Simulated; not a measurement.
# Ni2P2O6, LDA: a self-consistent calculation at fixed positions

Program: an electronic-structure code (development build), plane waves with its own PAW datasets. The cell is a known structure type with other elements put in, at an estimated volume. It was generated, and needn't be a real material.

## Input

Lengths are in Å, energies in eV and positions fractional. Keys for the starting density, mixing and convergence are left out.

```yaml
crystal:
  lattice:
    - [2.53182932, 4.38525361, 0.0]
    - [-2.53182932, 4.38525361, 0.0]
    - [0.0, -2.92350207, 5.54837371]
  atoms:
    - { symbol: Ni, position: [0.0, 0.0, 0.0] }
    - { symbol: Ni, position: [0.5, 0.5, 0.5] }
    - { symbol: P, position: [0.25, 0.25, 0.75] }
    - { symbol: P, position: [0.75, 0.75, 0.25] }
    - { symbol: O, position: [0.5245, 0.9755, 0.75] }
    - { symbol: O, position: [0.25, 0.5245, 0.75] }
    - { symbol: O, position: [0.9755, 0.25, 0.75] }
    - { symbol: O, position: [0.4755, 0.0245, 0.25] }
    - { symbol: O, position: [0.75, 0.4755, 0.25] }
    - { symbol: O, position: [0.0245, 0.75, 0.25] }
kpoints:
  mp_grid: { grid: [4, 4, 3], shift: [0.5, 0.5, 0.0] }
magnetization:
  spin_polarized: false
scf:
  occupations: { method: fermi_dirac }
  lower_state_search: "off"
hamiltonian:
  pseudopotentials: { kind: paw }
  xc: lda
basis:
  ecutwfc: 420
```

## Result

- Free energy: -16322.7231 eV per cell, -1632.2723 eV per atom (its zero depends on the PAW datasets)
- Energy extrapolated to zero smearing: -16322.4961 eV per cell
- Valence electrons: 82
- k-points at the start of the run: 16
- Spin: not polarised

Electrons near each atom are the smooth valence density's integral over a sphere (radii in Å: Ni 1.38, P 1.39, O 0.95). The spheres may overlap, only waves up to 11 Å⁻¹ are summed, and the values aren't ionic charges.

| Atom | Electrons |
|---|---|
| Ni 1 | 17.04 |
| Ni 2 | 17.04 |
| P 3 | 10.81 |
| P 4 | 10.81 |
| O 5 | 5.97 |
| O 6 | 5.97 |
| O 7 | 5.97 |
| O 8 | 5.97 |
| O 9 | 5.97 |
| O 10 | 5.97 |

Long-wave Fourier components of the smooth valence density, as its integral over the cell times exp(-iG·r), in electrons:

| h k l | d, Å | Re | Im |
|---|---|---|---|
| 1 0 -1 | 3.880 | 18.2 | 0.00 |
| 0 1 -1 | 3.880 | 18.2 | 0.00 |
| 1 1 0 | 3.880 | 18.2 | 0.00 |
| 0 1 1 | 3.018 | 36.8 | 0.00 |
| 1 0 1 | 3.018 | 36.8 | 0.00 |
| 1 1 -2 | 3.018 | 36.8 | 0.00 |
| 0 0 2 | 2.774 | -2.16 | 0.00 |
| 1 -1 0 | 2.532 | 16.9 | 0.00 |
| 2 1 -1 | 2.532 | 16.9 | 0.00 |
| 1 2 -1 | 2.532 | 16.9 | 0.00 |
| 1 -1 1 | 2.303 | -16.3 | 0.00 |
| 1 -1 -1 | 2.303 | 16.3 | 0.00 |
| 2 1 0 | 2.303 | 16.3 | 0.00 |
| 2 1 -2 | 2.303 | -16.3 | 0.00 |

This state isn't known to be the ground state.
